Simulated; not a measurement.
# Cu2La2Se2O2, r2SCAN with spin-orbit coupling: a self-consistent calculation at fixed positions

Program: an electronic-structure code (development build), plane waves with its own PAW datasets. The cell matches entry 1532344 of the Crystallography Open Database, at 1.006 times its volume per atom.

## Input

Lengths are in Å, energies in eV and positions fractional. Keys for the starting density, mixing and convergence are left out.

```yaml
crystal:
  lattice:
    - [4.075613, 0.0, 0.0]
    - [0.0, 4.075613, 0.0]
    - [0.0, 0.0, 8.815872]
  atoms:
    - { symbol: Cu, position: [0.25, 0.75, 0.5], spin: 1, spin_axis: [0.0, 0.0, 1.0] }
    - { symbol: Cu, position: [0.75, 0.25, 0.5], spin: 1, spin_axis: [0.0, 0.0, 1.0] }
    - { symbol: La, position: [0.25, 0.25, 0.1398] }
    - { symbol: La, position: [0.75, 0.75, 0.8602] }
    - { symbol: Se, position: [0.25, 0.25, 0.6698] }
    - { symbol: Se, position: [0.75, 0.75, 0.3302] }
    - { symbol: O, position: [0.25, 0.75, 0.0] }
    - { symbol: O, position: [0.75, 0.25, 0.0] }
kpoints:
  mp_grid: { grid: [5, 5, 2], shift: [0.0, 0.0, 0.0] }
magnetization:
  noncollinear: true
  spin_orbit: true
scf:
  occupations: { method: fermi_dirac }
hamiltonian:
  pseudopotentials: { kind: paw_fr }
  xc: r2scan
basis:
  ecutwfc: 500
```

## Result

- Free energy: -37859.7926 eV per cell, -4732.4741 eV per atom (its zero depends on the PAW datasets)
- Energy extrapolated to zero smearing: -37859.7926 eV per cell
- Valence electrons: 104
- k-points at the start of the run: 12
- Spin: spinor wavefunctions, with every site's spin moment under 0.01 μB

Electrons near each atom are the smooth valence density's integral over a sphere (radii in Å: Cu 1.40, La 1.40, Se 1.40, O 0.95). The spheres may overlap, only waves up to 11 Å⁻¹ are summed, and the values aren't ionic charges.

| Atom | Electrons |
|---|---|
| Cu 1 | 18.49 |
| Cu 2 | 18.49 |
| La 3 | 8.25 |
| La 4 | 8.25 |
| Se 5 | 15.22 |
| Se 6 | 15.22 |
| O 7 | 5.76 |
| O 8 | 5.76 |

Long-wave Fourier components of the smooth valence density, as its integral over the cell times exp(-iG·r), in electrons:

| h k l | d, Å | Re | Im |
|---|---|---|---|
| 0 0 1 | 8.816 | -27.4 | 0.00 |
| 0 0 2 | 4.408 | 27.5 | 0.00 |
| 0 1 1 | 3.699 | 13.2 | 0.00 |
| 0 1 -1 | 3.699 | -13.2 | 0.00 |
| 1 0 1 | 3.699 | 13.2 | 0.00 |
| 1 0 -1 | 3.699 | -13.2 | 0.00 |
| 0 1 2 | 2.993 | -26.3 | 0.00 |
| 0 1 -2 | 2.993 | 26.3 | 0.00 |
| 1 0 2 | 2.993 | -26.3 | 0.00 |
| 1 0 -2 | 2.993 | 26.3 | 0.00 |
| 0 0 3 | 2.939 | -5.19 | 0.00 |
| 1 1 0 | 2.882 | 8.88 | 0.00 |
| 1 -1 0 | 2.882 | -8.88 | 0.00 |
| 1 1 1 | 2.739 | -13.8 | 0.00 |

This state isn't known to be the ground state.
